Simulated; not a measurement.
# F6KAgCs2, PBEsol with spin-orbit coupling: a self-consistent calculation at fixed positions

Program: an electronic-structure code (development build), plane waves with its own PAW datasets. The cell is strained, with displaced atoms. It was generated, and needn't be a real material.

## Input

Lengths are in Å, energies in eV and positions fractional. Keys for the starting density, mixing and convergence are left out.

```yaml
crystal:
  lattice:
    - [0.014874, 4.645801, 4.522495]
    - [4.644719, -0.064901, 4.602271]
    - [4.529409, 4.610266, 0.050409]
  atoms:
    - { symbol: F, position: [0.741831, 0.242623, 0.223484] }
    - { symbol: F, position: [0.230996, 0.774811, 0.220274] }
    - { symbol: F, position: [0.220001, 0.774965, 0.792917] }
    - { symbol: F, position: [0.735893, 0.261491, 0.767176] }
    - { symbol: F, position: [0.219726, 0.254208, 0.771431] }
    - { symbol: F, position: [0.735462, 0.778929, 0.252349] }
    - { symbol: K, position: [0.510686, 0.487904, 0.500114] }
    - { symbol: Ag, position: [0.998937, 0.995576, 0.004723] }
    - { symbol: Cs, position: [0.253062, 0.265912, 0.247829] }
    - { symbol: Cs, position: [0.748529, 0.757597, 0.73545] }
kpoints:
  mp_grid: { grid: [4, 4, 4], shift: [0.5, 0.0, 0.0] }
magnetization:
  noncollinear: true
  spin_orbit: true
scf:
  occupations: { method: cold, width: 0.0383 }
hamiltonian:
  pseudopotentials: { kind: paw_fr }
  xc: pbesol
basis:
  ecutwfc: 420
```

## Result

- Free energy: -25027.1386 eV per cell, -2502.7139 eV per atom (its zero depends on the PAW datasets)
- Energy extrapolated to zero smearing: -25027.1379 eV per cell
- Valence electrons: 88
- k-points at the start of the run: 32
- Spin: spinor wavefunctions, with every site's spin moment under 0.01 μB

Electrons near each atom are the smooth valence density's integral over a sphere (radii in Å: F 0.96, K 1.40, Ag 1.40, Cs 1.40). The spheres may overlap, only waves up to 11 Å⁻¹ are summed, and the values aren't ionic charges.

| Atom | Electrons |
|---|---|
| F 1 | 6.62 |
| F 2 | 6.64 |
| F 3 | 6.64 |
| F 4 | 6.62 |
| F 5 | 6.63 |
| F 6 | 6.63 |
| K 7 | 7.99 |
| Ag 8 | 18.02 |
| Cs 9 | 6.68 |
| Cs 10 | 6.68 |

Long-wave Fourier components of the smooth valence density, as the integral over the cell of the density times exp(-iG·r), in electrons:

| h k l | d, Å | Re | Im |
|---|---|---|---|
| 0 1 0 | 5.402 | 11.6 | -0.37 |
| 1 1 1 | 5.303 | 15.7 | 0.05 |
| 1 0 0 | 5.277 | 10.6 | 0.86 |
| 0 0 1 | 5.224 | 14.0 | -0.62 |
| 1 0 1 | 4.660 | 24.2 | -1.43 |
| 0 1 1 | 4.577 | 24.7 | -1.25 |
| 1 1 0 | 4.536 | 24.2 | 1.66 |
| 1 -1 0 | 3.301 | 14.6 | -2.24 |
| 1 2 1 | 3.269 | 15.0 | 1.28 |
| 0 1 -1 | 3.260 | 14.3 | 2.30 |
| 2 1 1 | 3.241 | 13.9 | -1.56 |
| 1 1 2 | 3.231 | 15.5 | -1.75 |
| 1 0 -1 | 3.177 | 14.5 | -3.80 |
| 1 -1 1 | 2.827 | 5.33 | -0.39 |

A later search on this cell and these settings reached a state 24 meV per atom lower, so the state above isn't the ground state.
